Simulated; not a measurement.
# BiN, a composed functional: a self-consistent calculation at fixed positions

Program: an electronic-structure code (development build), plane waves with its own PAW datasets. The cell is a known structure type with other elements put in, then strained and with its atoms displaced. It was generated, and needn't be a real material.

## Input

Lengths are in Å, energies in eV and positions fractional. Keys for the starting density, mixing and convergence are left out.

```yaml
crystal:
  lattice:
    - [0.027277, 2.58202, 2.494239]
    - [2.474126, 0.048698, 2.472818]
    - [2.536538, 2.623011, -0.013714]
  atoms:
    - { symbol: Bi, position: [0.900534, 0.009035, 0.082999] }
    - { symbol: "N", position: [0.51449, 0.494025, 0.477336] }
kpoints:
  mp_grid: { grid: [6, 6, 6], shift: [0.5, 0.5, 0.5] }
magnetization:
  spin_polarized: false
scf:
  occupations: { method: fermi_dirac, width: 0.0116 }
  lower_state_search: "off"
hamiltonian:
  pseudopotentials: { kind: paw }
  xc:
    exchange: { pbe: { weight: 1.0, kappa: 0.8, mu: 0.1287 } }
    correlation: pbe
basis:
  ecutwfc: 420
```

## Result

- Free energy: -12611.3912 eV per cell, -6305.6956 eV per atom (its zero depends on the PAW datasets)
- Energy extrapolated to zero smearing: -12611.3912 eV per cell
- Valence electrons: 20
- k-points at the start of the run: 108
- Spin: not polarised

Electrons near each atom are the smooth valence density's integral over a sphere (radii in Å: Bi 1.40, N 1.02). The spheres may overlap, only waves up to 11 Å⁻¹ are summed, and the values aren't ionic charges.

| Atom | Electrons |
|---|---|
| Bi 1 | 12.85 |
| N 2 | 4.72 |

Long-wave Fourier components of the smooth valence density, as its integral over the cell times exp(-iG·r), in electrons:

| h k l | d, Å | Re | Im |
|---|---|---|---|
| 0 0 1 | 2.954 | 3.39 | -4.28 |
| 1 1 1 | 2.931 | 4.31 | 0.06 |
| 1 0 0 | 2.891 | 2.87 | 4.68 |
| 0 1 0 | 2.858 | 4.17 | -0.54 |
| 1 0 1 | 2.577 | 9.52 | 0.83 |
| 0 1 1 | 2.490 | 8.09 | -2.87 |
| 1 1 0 | 2.490 | 8.17 | 3.19 |
| 1 1 2 | 1.823 | 4.87 | -1.28 |
| 2 1 1 | 1.794 | 4.36 | 2.19 |
| 0 1 -1 | 1.788 | 4.71 | 1.40 |
| 1 0 -1 | 1.774 | 2.90 | 2.76 |
| 1 -1 0 | 1.760 | 4.13 | 1.93 |
| 1 2 1 | 1.748 | 4.79 | 0.16 |
| 1 0 2 | 1.560 | 1.21 | -1.25 |

This state isn't known to be the ground state.
